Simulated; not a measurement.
# Mg2ZnTe4, ωPBEh: a self-consistent calculation at fixed positions

Program: an electronic-structure code (development build), plane waves with its own PAW datasets. The cell is a known structure type with other elements put in, at an estimated volume. It was generated, and needn't be a real material.

## Input

Lengths are in Å, energies in eV and positions fractional. Keys for the starting density, mixing and convergence are left out.

```yaml
crystal:
  lattice:
    - [0.0, 6.031541, 0.0]
    - [6.031541, 0.0, 0.0]
    - [3.01577, 3.01577, -6.14267]
  atoms:
    - { symbol: Mg, position: [0.5, 0.5, 0.0] }
    - { symbol: Zn, position: [0.0, 0.0, 0.0] }
    - { symbol: Mg, position: [0.75, 0.25, 0.5] }
    - { symbol: Te, position: [0.375, 0.375, 0.75] }
    - { symbol: Te, position: [0.625, 0.125, 0.25] }
    - { symbol: Te, position: [0.875, 0.875, 0.75] }
    - { symbol: Te, position: [0.125, 0.625, 0.25] }
kpoints:
  mp_grid: { grid: [2, 2, 2], shift: [0, 0, 0] }
magnetization:
  spin_polarized: false
scf:
  occupations: { method: fermi_dirac, width: 0.033 }
hamiltonian:
  pseudopotentials: { kind: paw }
  xc: wpbeh
basis:
  ecutwfc: 420
```

## Result

The hybrid ran on the mesh above. Its free energy and density were then corrected to a 4×4×3 mesh, by adding the change that a PBE run showed between the two meshes.

- Free energy: -35094.2326 eV per cell, -5013.4618 eV per atom (its zero depends on the PAW datasets)
- Valence electrons: 96
- k-points at the start of the run: 4
- Spin: not polarised

Electrons near each atom are the smooth valence density's integral over a sphere (radii in Å: Mg 1.40, Zn 1.40, Te 1.40). The spheres may overlap, only waves up to 11 Å⁻¹ are summed, and the values aren't ionic charges.

| Atom | Electrons |
|---|---|
| Mg 1 | 9.18 |
| Zn 2 | 11.25 |
| Mg 3 | 9.18 |
| Te 4 | 14.19 |
| Te 5 | 14.19 |
| Te 6 | 14.19 |
| Te 7 | 14.19 |

Long-wave Fourier components of the smooth valence density, as its integral over the cell times exp(-iG·r), in electrons:

| h k l | d, Å | Re | Im |
|---|---|---|---|
| 0 0 1 | 6.143 | 10.8 | 0.00 |
| 0 1 0 | 5.414 | 1.86 | -8.62 |
| 0 1 1 | 5.414 | 1.86 | 8.62 |
| 1 0 0 | 5.414 | 1.86 | 8.62 |
| 1 0 1 | 5.414 | 1.86 | -8.62 |
| 1 1 1 | 4.265 | 9.75 | 0.00 |
| 1 -1 0 | 4.265 | 9.75 | 0.00 |
| 1 1 0 | 3.503 | 24.2 | 42.5 |
| 1 1 2 | 3.503 | 24.2 | -42.5 |
| 1 -1 1 | 3.503 | 24.2 | 42.5 |
| 1 -1 -1 | 3.503 | 24.2 | -42.5 |
| 0 1 -1 | 3.388 | 1.47 | 7.40 |
| 1 0 -1 | 3.388 | 1.48 | -7.40 |
| 0 1 2 | 3.388 | 1.47 | -7.40 |

This state isn't known to be the ground state.
